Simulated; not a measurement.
# CuH2, a composed functional: a self-consistent calculation at fixed positions

Program: an electronic-structure code (development build), plane waves with its own PAW datasets. The system is an isolated atom, molecule or cluster in a periodic box.

## Input

Lengths are in Å, energies in eV and positions fractional. Keys for the starting density, mixing and convergence are left out.

```yaml
crystal:
  lattice:
    - [12.653966, 0.0, 0.0]
    - [0.0, 12.653966, 0.0]
    - [0.0, 0.0, 12.653966]
  atoms:
    - { symbol: Cu, position: [0.5, 0.5, 0.5], spin: 1 }
    - { symbol: H, position: [0.5, 0.5, 0.618454692] }
    - { symbol: H, position: [0.5, 0.5, 0.381545308] }
kpoints:
  mp_grid: { grid: [1, 1, 1], shift: [0.0, 0.0, 0.0] }
magnetization:
  spin_polarized: true
scf:
  occupations: { method: fermi_dirac, width: 0.019 }
hamiltonian:
  pseudopotentials: { kind: paw }
  xc: { exchange: r2scan, correlation: pbe }
basis:
  ecutwfc: 500
```

## Result

- Free energy: -6658.4700 eV per cell, -2219.4900 eV per atom (its zero depends on the PAW datasets)
- Energy extrapolated to zero smearing: -6658.4700 eV per cell
- Valence electrons: 21
- k-points at the start of the run: 1
- Spin: collinear
- Total spin moment of the cell: about 1.0 μB

Electrons near each atom are the smooth valence density's integral over a sphere (radii in Å: Cu 1.40, H 0.66). The spheres may overlap, only waves up to 11 Å⁻¹ are summed, and the values aren't ionic charges. The spin moments are the program's own, from other spheres that don't overlap.

| Atom | Electrons | Spin moment, μB |
|---|---|---|
| Cu 1 | 18.38 | 0.47 |
| H 2 | 0.70 | 0.00 |
| H 3 | 0.70 | 0.00 |

Long-wave Fourier components of the smooth valence density, as its integral over the cell times exp(-iG·r), in electrons:

| h k l | d, Å | Re | Im |
|---|---|---|---|
| 0 0 1 | 12.654 | -20.0 | 0.00 |
| 0 1 0 | 12.654 | -20.6 | 0.00 |
| 1 0 0 | 12.654 | -20.6 | 0.00 |
| 0 1 1 | 8.948 | 19.6 | 0.00 |
| 0 1 -1 | 8.948 | 19.6 | 0.00 |
| 1 0 1 | 8.948 | 19.6 | 0.00 |
| 1 0 -1 | 8.948 | 19.6 | 0.00 |
| 1 1 0 | 8.948 | 20.3 | 0.00 |
| 1 -1 0 | 8.948 | 20.3 | 0.00 |
| 1 1 1 | 7.306 | -19.3 | 0.00 |
| 1 1 -1 | 7.306 | -19.3 | 0.00 |
| 1 -1 1 | 7.306 | -19.3 | 0.00 |
| 1 -1 -1 | 7.306 | -19.3 | 0.00 |
| 0 0 2 | 6.327 | 17.5 | 0.00 |

This state isn't known to be the ground state.
